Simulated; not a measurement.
# Sm4O4, PBE: a self-consistent calculation at fixed positions

Program: an electronic-structure code (development build), plane waves with its own PAW datasets. The cell is strained, with displaced atoms. It was generated, and needn't be a real material.

## Input

Lengths are in Å, energies in eV and positions fractional. Keys for the starting density, mixing and convergence are left out.

```yaml
crystal:
  lattice:
    - [-2.401967, 2.430977, 4.842742]
    - [2.467042, -2.436534, 4.878058]
    - [2.432707, 2.431958, 0.014879]
  atoms:
    - { symbol: Sm, position: [0.994445, 0.007503, 0.006021] }
    - { symbol: Sm, position: [0.009044, 0.488093, 0.477992] }
    - { symbol: Sm, position: [0.493801, 0.003965, 0.497421] }
    - { symbol: Sm, position: [0.499204, 0.472527, 0.96862] }
    - { symbol: O, position: [0.249954, 0.259222, 0.992839] }
    - { symbol: O, position: [0.253909, 0.74838, 0.460777] }
    - { symbol: O, position: [0.746772, 0.248699, 0.518443] }
    - { symbol: O, position: [0.741514, 0.739976, 0.997174] }
kpoints:
  mp_grid: { grid: [3, 3, 5], shift: [0.0, 0.5, 0.0] }
magnetization:
  spin_polarized: false
scf:
  occupations: { method: fermi_dirac }
  lower_state_search: "off"
hamiltonian:
  pseudopotentials: { kind: paw }
  xc: pbe
basis:
  ecutwfc: 420
```

## Result

- Free energy: -35243.5275 eV per cell, -4405.4409 eV per atom (its zero depends on the PAW datasets)
- Energy extrapolated to zero smearing: -35242.3607 eV per cell
- Valence electrons: 88
- k-points at the start of the run: 23
- Spin: not polarised

Electrons near each atom are the smooth valence density's integral over a sphere (radii in Å: Sm 1.40, O 0.95). The spheres may overlap, only waves up to 11 Å⁻¹ are summed, and the values aren't ionic charges.

| Atom | Electrons |
|---|---|
| Sm 1 | 13.93 |
| Sm 2 | 13.95 |
| Sm 3 | 13.94 |
| Sm 4 | 14.01 |
| O 5 | 5.72 |
| O 6 | 5.65 |
| O 7 | 5.71 |
| O 8 | 5.64 |

Long-wave Fourier components of the smooth valence density, as its integral over the cell times exp(-iG·r), in electrons:

| h k l | d, Å | Re | Im |
|---|---|---|---|
| 0 1 0 | 5.646 | -0.47 | -4.19 |
| 1 0 0 | 5.591 | -0.57 | -0.87 |
| 1 1 0 | 4.860 | -0.15 | 1.41 |
| 1 -1 0 | 3.442 | -0.06 | 0.17 |
| 0 0 1 | 3.440 | 0.07 | -0.28 |
| 0 1 1 | 2.944 | 1.55 | -1.82 |
| 1 2 0 | 2.943 | 1.97 | -2.53 |
| 1 0 1 | 2.936 | -1.35 | -2.00 |
| 0 1 -1 | 2.931 | -2.27 | 0.06 |
| 1 0 -1 | 2.924 | 1.72 | 4.04 |
| 2 1 0 | 2.920 | 0.74 | -0.58 |
| 0 2 0 | 2.823 | 15.0 | 2.60 |
| 1 1 1 | 2.819 | 15.0 | 2.97 |
| 1 1 -1 | 2.796 | 15.5 | -0.43 |

This state isn't known to be the ground state.
